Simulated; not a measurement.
# O10Ti4, a composed functional: a self-consistent calculation at fixed positions

Program: an electronic-structure code (development build), plane waves with its own PAW datasets. The cell is a known structure type with other elements put in, at an estimated volume. It was generated, and needn't be a real material.

## Input

Lengths are in Å, energies in eV and positions fractional. Keys for the starting density, mixing and convergence are left out.

```yaml
crystal:
  lattice:
    - [0.0, 0.0, 4.869463]
    - [1.440603, -5.357696, 0.0]
    - [6.351256, 0.0, 2.434731]
  atoms:
    - { symbol: O, position: [0.665, 0.969, 0.778], spin: 0.0 }
    - { symbol: O, position: [0.443, 0.531, 0.222], spin: 0.0 }
    - { symbol: O, position: [0.335, 0.031, 0.222], spin: 0.0 }
    - { symbol: O, position: [0.557, 0.469, 0.778], spin: 0.0 }
    - { symbol: O, position: [0.131, 0.625, 0.59], spin: 0.0 }
    - { symbol: O, position: [0.721, 0.875, 0.41], spin: 0.0 }
    - { symbol: O, position: [0.869, 0.375, 0.41], spin: 0.0 }
    - { symbol: O, position: [0.279, 0.125, 0.59], spin: 0.0 }
    - { symbol: O, position: [0.099, 0.75, 0.0], spin: 0.0 }
    - { symbol: O, position: [0.901, 0.25, 0.0], spin: 0.0 }
    - { symbol: Ti, position: [0.098, 0.751, 0.28], spin: 1.0 }
    - { symbol: Ti, position: [0.378, 0.749, 0.72], spin: 1.0 }
    - { symbol: Ti, position: [0.902, 0.249, 0.72], spin: 1.0 }
    - { symbol: Ti, position: [0.622, 0.251, 0.28], spin: 1.0 }
kpoints:
  mp_grid: { grid: [4, 4, 3], shift: [0.5, 0.0, 0.0] }
magnetization:
  spin_polarized: true
scf:
  occupations: { method: fermi_dirac, width: 0.0144 }
hamiltonian:
  pseudopotentials: { kind: paw }
  xc:
    exchange: { pbe: { weight: 1.0, kappa: 1.028, mu: 0.2113 } }
    correlation: pbesol
basis:
  ecutwfc: 420
```

## Result

- Free energy: -15705.7011 eV per cell, -1121.8358 eV per atom (its zero depends on the PAW datasets)
- Energy extrapolated to zero smearing: -15705.6990 eV per cell
- Valence electrons: 108
- k-points at the start of the run: 24
- Spin: collinear
- Total spin moment of the cell: about 4.0 μB

Electrons near each atom are the smooth valence density's integral over a sphere (radii in Å: O 0.95, Ti 1.40). The spheres may overlap, only waves up to 11 Å⁻¹ are summed, and the values aren't ionic charges. The spin moments are the program's own, from other spheres that don't overlap.

| Atom | Electrons | Spin moment, μB |
|---|---|---|
| O 1 | 5.58 | 0.42 |
| O 2 | 5.58 | 0.42 |
| O 3 | 5.58 | 0.42 |
| O 4 | 5.58 | 0.42 |
| O 5 | 5.60 | 0.37 |
| O 6 | 5.60 | 0.37 |
| O 7 | 5.60 | 0.37 |
| O 8 | 5.60 | 0.37 |
| O 9 | 5.61 | 0.32 |
| O 10 | 5.61 | 0.32 |
| Ti 11 | 11.82 | -0.07 |
| Ti 12 | 11.82 | -0.07 |
| Ti 13 | 11.82 | -0.07 |
| Ti 14 | 11.82 | -0.07 |

Long-wave Fourier components of the smooth valence density, as its integral over the cell times exp(-iG·r), in electrons:

| h k l | d, Å | Re | Im |
|---|---|---|---|
| 0 0 1 | 6.133 | -11.4 | 0.00 |
| 1 0 1 | 4.526 | 0.33 | 0.00 |
| 1 0 0 | 4.526 | 0.33 | 0.00 |
| 1 -1 0 | 3.633 | -25.3 | 0.00 |
| 1 1 1 | 3.633 | 25.3 | 0.00 |
| 1 -1 1 | 3.305 | -20.7 | 0.00 |
| 1 1 0 | 3.305 | 20.7 | 0.00 |
| 1 0 2 | 3.131 | 1.80 | 0.00 |
| 1 0 -1 | 3.131 | 1.80 | 0.00 |
| 0 0 2 | 3.067 | -27.1 | 0.00 |
| 1 1 2 | 2.973 | -23.7 | 0.00 |
| 1 -1 -1 | 2.973 | 23.7 | 0.00 |
| 0 2 1 | 2.728 | 2.45 | 0.00 |
| 0 2 0 | 2.679 | -19.2 | 0.00 |

This state isn't known to be the ground state.
